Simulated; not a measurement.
# Se18Sc18, r2SCAN: a self-consistent calculation at fixed positions

Program: an electronic-structure code (development build), plane waves with its own PAW datasets. The cell is a slab in vacuum. It was generated, and needn't be a real material.

## Input

Lengths are in Å, energies in eV and positions fractional. Keys for the starting density, mixing and convergence are left out.

```yaml
crystal:
  lattice:
    - [3.810063, 0.0, 0.0]
    - [1.876157, 3.357663, 0.0]
    - [0.0, 0.0, 72.94507262]
  atoms:
    - { symbol: Se, position: [0.758738, 0.76517, 0.1370592] }
    - { symbol: Se, position: [0.152662, 0.050397, 0.17949832] }
    - { symbol: Se, position: [0.422868, 0.417817, 0.22254135] }
    - { symbol: Se, position: [0.799448, 0.705186, 0.27105598] }
    - { symbol: Se, position: [0.104434, 0.115419, 0.31268894] }
    - { symbol: Se, position: [0.458941, 0.394027, 0.35761083] }
    - { symbol: Se, position: [0.802053, 0.70087, 0.40061192] }
    - { symbol: Se, position: [0.15982, 0.020034, 0.44397276] }
    - { symbol: Se, position: [0.475445, 0.397953, 0.48981264] }
    - { symbol: Se, position: [0.848574, 0.686498, 0.53335987] }
    - { symbol: Se, position: [0.198417, 0.992541, 0.57666478] }
    - { symbol: Se, position: [0.484877, 0.37592, 0.61981127] }
    - { symbol: Se, position: [0.845685, 0.632437, 0.66563716] }
    - { symbol: Se, position: [0.236304, 0.990276, 0.70727013] }
    - { symbol: Se, position: [0.550193, 0.311298, 0.75492828] }
    - { symbol: Se, position: [0.851202, 0.620649, 0.79689395] }
    - { symbol: Se, position: [0.240863, 0.934455, 0.83890809] }
    - { symbol: Se, position: [0.520157, 0.30872, 0.88347397] }
    - { symbol: Sc, position: [0.073109, 0.102933, 0.11652603] }
    - { symbol: Sc, position: [0.396155, 0.467985, 0.15829227] }
    - { symbol: Sc, position: [0.794146, 0.738574, 0.20305665] }
    - { symbol: Sc, position: [0.125233, 0.010376, 0.24844825] }
    - { symbol: Sc, position: [0.445807, 0.44352, 0.29019305] }
    - { symbol: Sc, position: [0.792344, 0.699028, 0.33539826] }
    - { symbol: Sc, position: [0.161496, 0.035058, 0.38053822] }
    - { symbol: Sc, position: [0.436973, 0.42972, 0.42531845] }
    - { symbol: Sc, position: [0.812825, 0.740937, 0.46604461] }
    - { symbol: Sc, position: [0.188204, 0.959813, 0.51152008] }
    - { symbol: Sc, position: [0.488034, 0.348784, 0.55501978] }
    - { symbol: Sc, position: [0.857797, 0.663228, 0.59979721] }
    - { symbol: Sc, position: [0.19845, 0.977712, 0.6415737] }
    - { symbol: Sc, position: [0.517991, 0.314627, 0.68675374] }
    - { symbol: Sc, position: [0.863943, 0.670518, 0.73158616] }
    - { symbol: Sc, position: [0.238769, 0.970721, 0.77393953] }
    - { symbol: Sc, position: [0.566193, 0.283477, 0.81981203] }
    - { symbol: Sc, position: [0.885298, 0.666419, 0.86169756] }
kpoints:
  mp_grid: { grid: [5, 5, 1], shift: [0.0, 0.0, 0.0] }
magnetization:
  spin_polarized: false
scf:
  occupations: { method: gaussian, width: 0.1543 }
  lower_state_search: "off"
hamiltonian:
  pseudopotentials: { kind: paw }
  xc: r2scan
efield:
  axis: 3
  dipole_correction: true
basis:
  ecutwfc: 500
```

## Result

- Free energy: -137197.5108 eV per cell, -3811.0420 eV per atom (its zero depends on the PAW datasets)
- Energy extrapolated to zero smearing: -137197.3852 eV per cell
- Valence electrons: 486
- k-points at the start of the run: 13
- Spin: not polarised

Electrons near each atom are the smooth valence density's integral over a sphere (radii in Å: Se 1.40, Sc 1.40). The spheres may overlap, only waves up to 11 Å⁻¹ are summed, and the values aren't ionic charges.

| Atom | Electrons |
|---|---|
| Se 1 | 15.34 |
| Se 2 | 15.32 |
| Se 3 | 15.30 |
| Se 4 | 15.39 |
| Se 5 | 15.30 |
| Se 6 | 15.29 |
| Se 7 | 15.32 |
| Se 8 | 15.41 |
| Se 9 | 15.30 |
| Se 10 | 15.34 |
| Se 11 | 15.30 |
| Se 12 | 15.37 |
| Se 13 | 15.30 |
| Se 14 | 15.32 |
| Se 15 | 15.35 |
| Se 16 | 15.29 |
| Se 17 | 15.38 |
| Se 18 | 15.02 |
| Sc 19 | 9.41 |
| Sc 20 | 9.66 |
| Sc 21 | 9.59 |
| Sc 22 | 9.46 |
| Sc 23 | 9.67 |
| Sc 24 | 9.54 |
| Sc 25 | 9.60 |
| Sc 26 | 9.67 |
| Sc 27 | 9.52 |
| Sc 28 | 9.61 |
| Sc 29 | 9.58 |
| Sc 30 | 9.60 |
| Sc 31 | 9.51 |
| Sc 32 | 9.63 |
| Sc 33 | 9.45 |
| Sc 34 | 9.65 |
| Sc 35 | 9.65 |
| Sc 36 | 9.50 |

Long-wave Fourier components of the smooth valence density, as the integral over the cell of the density times exp(-iG·r), in electrons:

| h k l | d, Å | Re | Im |
|---|---|---|---|
| 0 0 1 | 72.945 | -119 | 1.92 |
| 0 0 2 | 36.472 | -93.9 | 1.97 |
| 0 0 3 | 24.315 | -61.7 | 1.02 |
| 0 0 4 | 18.236 | -26.3 | -0.48 |
| 0 0 5 | 14.589 | 7.70 | 0.86 |
| 0 0 6 | 12.158 | 25.2 | 1.49 |
| 0 0 7 | 10.421 | 31.3 | -1.99 |
| 0 0 8 | 9.118 | 16.7 | -6.95 |
| 0 0 9 | 8.105 | 5.81 | 0.04 |
| 0 0 10 | 7.295 | -3.11 | 2.89 |
| 0 0 11 | 6.631 | -16.0 | 1.74 |
| 0 0 12 | 6.079 | -20.6 | -5.06 |
| 0 0 13 | 5.611 | -5.56 | 14.3 |
| 0 0 14 | 5.210 | -1.28 | 6.48 |

This state isn't known to be the ground state.
